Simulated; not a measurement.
# C2Si4Tb4, PBE: a self-consistent calculation at fixed positions

Program: an electronic-structure code (development build), plane waves with its own PAW datasets. The cell is a known structure type with other elements put in, at an estimated volume. It was generated, and needn't be a real material.

## Input

Lengths are in Å, energies in eV and positions fractional. Keys for the starting density, mixing and convergence are left out.

```yaml
crystal:
  lattice:
    - [5.360237, 0.0, 0.0]
    - [0.0, 5.360237, 0.0]
    - [0.0, 0.0, 9.202243]
  atoms:
    - { symbol: C, position: [0.0, 0.5, 0.2184] }
    - { symbol: C, position: [0.5, 0.0, 0.7816] }
    - { symbol: Si, position: [0.2424, 0.5, 0.0501] }
    - { symbol: Si, position: [0.5, 0.7576, 0.9499] }
    - { symbol: Si, position: [0.7576, 0.5, 0.0501] }
    - { symbol: Si, position: [0.5, 0.2424, 0.9499] }
    - { symbol: Tb, position: [0.0, 0.0, 0.5] }
    - { symbol: Tb, position: [0.5, 0.5, 0.5] }
    - { symbol: Tb, position: [0.5, 0.0, 0.2113] }
    - { symbol: Tb, position: [0.0, 0.5, 0.7887] }
kpoints:
  mp_grid: { grid: [4, 4, 2], shift: [0.5, 0.5, 0.5] }
magnetization:
  spin_polarized: false
scf:
  occupations: { method: fermi_dirac }
  lower_state_search: "off"
hamiltonian:
  pseudopotentials: { kind: paw }
  xc: pbe
basis:
  ecutwfc: 420
```

## Result

- Free energy: -42792.1025 eV per cell, -4279.2102 eV per atom (its zero depends on the PAW datasets)
- Energy extrapolated to zero smearing: -42790.3838 eV per cell
- Valence electrons: 100
- k-points at the start of the run: 3
- Spin: not polarised

Electrons near each atom are the smooth valence density's integral over a sphere (radii in Å: C 1.06, Si 1.40, Tb 1.40). The spheres may overlap, only waves up to 11 Å⁻¹ are summed, and the values aren't ionic charges.

| Atom | Electrons |
|---|---|
| C 1 | 3.42 |
| C 2 | 3.42 |
| Si 3 | 3.96 |
| Si 4 | 3.96 |
| Si 5 | 3.96 |
| Si 6 | 3.96 |
| Tb 7 | 16.77 |
| Tb 8 | 16.77 |
| Tb 9 | 16.92 |
| Tb 10 | 16.92 |

Long-wave Fourier components of the smooth valence density, as its integral over the cell times exp(-iG·r), in electrons:

| h k l | d, Å | Re | Im |
|---|---|---|---|
| 0 0 1 | 9.202 | -12.0 | 0.00 |
| 0 1 0 | 5.360 | -5.18 | 0.00 |
| 1 0 0 | 5.360 | -5.18 | 0.00 |
| 0 1 1 | 4.632 | -4.33 | -21.0 |
| 0 1 -1 | 4.632 | -4.33 | 21.0 |
| 1 0 1 | 4.632 | -4.33 | 21.0 |
| 1 0 -1 | 4.632 | -4.33 | -21.0 |
| 0 0 2 | 4.601 | 5.28 | 0.00 |
| 1 1 0 | 3.790 | -6.57 | 0.00 |
| 1 -1 0 | 3.790 | -6.57 | 0.00 |
| 1 1 1 | 3.505 | -33.3 | 0.00 |
| 1 1 -1 | 3.505 | -33.3 | 0.00 |
| 1 -1 1 | 3.505 | -33.3 | 0.00 |
| 1 -1 -1 | 3.505 | -33.3 | 0.00 |

This state isn't known to be the ground state.
